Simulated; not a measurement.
# Cl6Al2, PBE: a self-consistent calculation at fixed positions

Program: an electronic-structure code (development build), plane waves with its own PAW datasets. The cell is a slab in vacuum. It was generated, and needn't be a real material.

## Input

Lengths are in Å, energies in eV and positions fractional. Keys for the starting density, mixing and convergence are left out.

```yaml
crystal:
  lattice:
    - [5.910745, 0.0, 0.0]
    - [0.858369, -6.103081, 0.0]
    - [0.0, 0.0, 12.345278]
  atoms:
    - { symbol: Cl, position: [0.393201, 0.24739, 0.026849] }
    - { symbol: Cl, position: [0.622658, 0.912749, 0.220705] }
    - { symbol: Cl, position: [0.077314, 0.002847, 0.357989] }
    - { symbol: Cl, position: [0.842545, 0.330473, 0.16341] }
    - { symbol: Cl, position: [0.103714, 0.821319, 0.080413] }
    - { symbol: Cl, position: [0.37616, 0.419787, 0.30242] }
    - { symbol: Al, position: [0.731316, 0.197766, 0.321858] }
    - { symbol: Al, position: [0.749874, 0.035278, 0.065188] }
kpoints:
  mp_grid: { grid: [3, 3, 1], shift: [0.0, 0.5, 0.0] }
magnetization:
  spin_polarized: false
scf:
  occupations: { method: fermi_dirac }
  lower_state_search: "off"
hamiltonian:
  pseudopotentials: { kind: paw }
  xc: pbe
basis:
  ecutwfc: 420
```

## Result

- Free energy: -7560.1440 eV per cell, -945.0180 eV per atom (its zero depends on the PAW datasets)
- Energy extrapolated to zero smearing: -7560.1440 eV per cell
- Valence electrons: 48
- k-points at the start of the run: 5
- Spin: not polarised

Electrons near each atom are the smooth valence density's integral over a sphere (radii in Å: Cl 1.28, Al 1.40). The spheres may overlap, only waves up to 11 Å⁻¹ are summed, and the values aren't ionic charges.

| Atom | Electrons |
|---|---|
| Cl 1 | 6.14 |
| Cl 2 | 6.30 |
| Cl 3 | 6.17 |
| Cl 4 | 6.30 |
| Cl 5 | 6.15 |
| Cl 6 | 6.14 |
| Al 7 | 2.12 |
| Al 8 | 2.08 |

Long-wave Fourier components of the smooth valence density, as its integral over the cell times exp(-iG·r), in electrons:

| h k l | d, Å | Re | Im |
|---|---|---|---|
| 0 0 1 | 12.345 | 12.2 | -31.9 |
| 0 0 2 | 6.173 | -5.55 | -5.00 |
| 0 1 0 | 6.103 | 7.88 | -7.77 |
| 1 0 0 | 5.853 | -0.07 | -2.16 |
| 0 1 1 | 5.471 | -3.14 | -6.52 |
| 0 1 -1 | 5.471 | 4.95 | 2.51 |
| 1 0 1 | 5.289 | 0.35 | 0.27 |
| 1 0 -1 | 5.289 | -3.24 | 0.42 |
| 1 1 0 | 4.553 | 6.23 | 7.31 |
| 0 1 2 | 4.340 | 2.54 | 0.12 |
| 0 1 -2 | 4.340 | -0.17 | -0.46 |
| 1 1 1 | 4.272 | 0.43 | -0.19 |
| 1 1 -1 | 4.272 | -5.00 | 9.17 |
| 1 0 2 | 4.247 | 8.45 | -7.86 |

This state isn't known to be the ground state.
